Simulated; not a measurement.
# Ag2Cd4Ga2S8, r2SCAN: a self-consistent calculation at fixed positions

Program: an electronic-structure code (development build), plane waves with its own PAW datasets. The cell is a known structure type with other elements put in, at an estimated volume, with no exact symmetry. It was generated, and needn't be a real material.

## Input

Lengths are in Å, energies in eV and positions fractional. Keys for the starting density, mixing and convergence are left out.

```yaml
crystal:
  lattice:
    - [8.00894289, -0.01209835, 0.05775959]
    - [-0.01031475, 7.10930574, -0.10006564]
    - [0.04684494, -0.09519113, 6.61162331]
  atoms:
    - { symbol: Ag, position: [0.983452, 0.346821, 0.521319] }
    - { symbol: Ag, position: [0.506469, 0.666305, 0.000975] }
    - { symbol: Cd, position: [0.247806, 0.826678, 0.51398] }
    - { symbol: Cd, position: [0.242547, 0.170392, 0.018203] }
    - { symbol: Cd, position: [0.751877, 0.813836, 0.504113] }
    - { symbol: Cd, position: [0.757701, 0.178661, 0.001865] }
    - { symbol: Ga, position: [0.502599, 0.326067, 0.519939] }
    - { symbol: Ga, position: [0.000811, 0.683271, 0.014912] }
    - { symbol: S, position: [0.279122, 0.165197, 0.399958] }
    - { symbol: S, position: [0.224696, 0.823737, 0.893338] }
    - { symbol: S, position: [0.739583, 0.150766, 0.408198] }
    - { symbol: S, position: [0.750156, 0.832327, 0.896305] }
    - { symbol: S, position: [0.997884, 0.67801, 0.362309] }
    - { symbol: S, position: [0.499339, 0.315425, 0.872767] }
    - { symbol: S, position: [0.51668, 0.642542, 0.396602] }
    - { symbol: S, position: [0.998496, 0.35287, 0.899199] }
kpoints:
  mp_grid: { grid: [3, 3, 3], shift: [0.5, 0.5, 0.0] }
magnetization:
  spin_polarized: false
scf:
  occupations: { method: fermi_dirac }
  lower_state_search: "off"
hamiltonian:
  pseudopotentials: { kind: paw }
  xc: r2scan
basis:
  ecutwfc: 500
```

## Result

- Free energy: -63118.3192 eV per cell, -3944.8950 eV per atom (its zero depends on the PAW datasets)
- Energy extrapolated to zero smearing: -63118.3192 eV per cell
- Valence electrons: 192
- k-points at the start of the run: 14
- Spin: not polarised

Electrons near each atom are the smooth valence density's integral over a sphere (radii in Å: Ag 1.40, Cd 1.40, Ga 1.40, S 1.32). The spheres may overlap, only waves up to 11 Å⁻¹ are summed, and the values aren't ionic charges.

| Atom | Electrons |
|---|---|
| Ag 1 | 18.03 |
| Ag 2 | 18.06 |
| Cd 3 | 18.73 |
| Cd 4 | 18.74 |
| Cd 5 | 18.92 |
| Cd 6 | 18.78 |
| Ga 7 | 12.11 |
| Ga 8 | 12.15 |
| S 9 | 5.39 |
| S 10 | 5.44 |
| S 11 | 5.38 |
| S 12 | 5.41 |
| S 13 | 5.49 |
| S 14 | 5.43 |
| S 15 | 5.41 |
| S 16 | 5.44 |

Long-wave Fourier components of the smooth valence density, as the integral over the cell of the density times exp(-iG·r), in electrons:

| h k l | d, Å | Re | Im |
|---|---|---|---|
| 1 0 0 | 8.008 | 1.69 | 3.57 |
| 0 1 0 | 7.107 | 3.14 | 1.84 |
| 0 0 1 | 6.609 | 0.07 | 2.52 |
| 1 -1 0 | 5.323 | -0.25 | 2.74 |
| 1 1 0 | 5.309 | 0.36 | -8.95 |
| 1 0 1 | 5.133 | -7.25 | -2.10 |
| 1 0 -1 | 5.062 | -5.75 | -1.28 |
| 0 1 -1 | 4.910 | 0.36 | -10.9 |
| 0 1 1 | 4.773 | 3.45 | -13.7 |
| 1 -1 1 | 4.209 | 5.46 | 0.39 |
| 1 1 -1 | 4.163 | 5.10 | -4.03 |
| 1 1 1 | 4.115 | 7.26 | 1.70 |
| 1 -1 -1 | 4.085 | 8.96 | 6.63 |
| 2 0 0 | 4.004 | -12.2 | 0.50 |

This state isn't known to be the ground state.
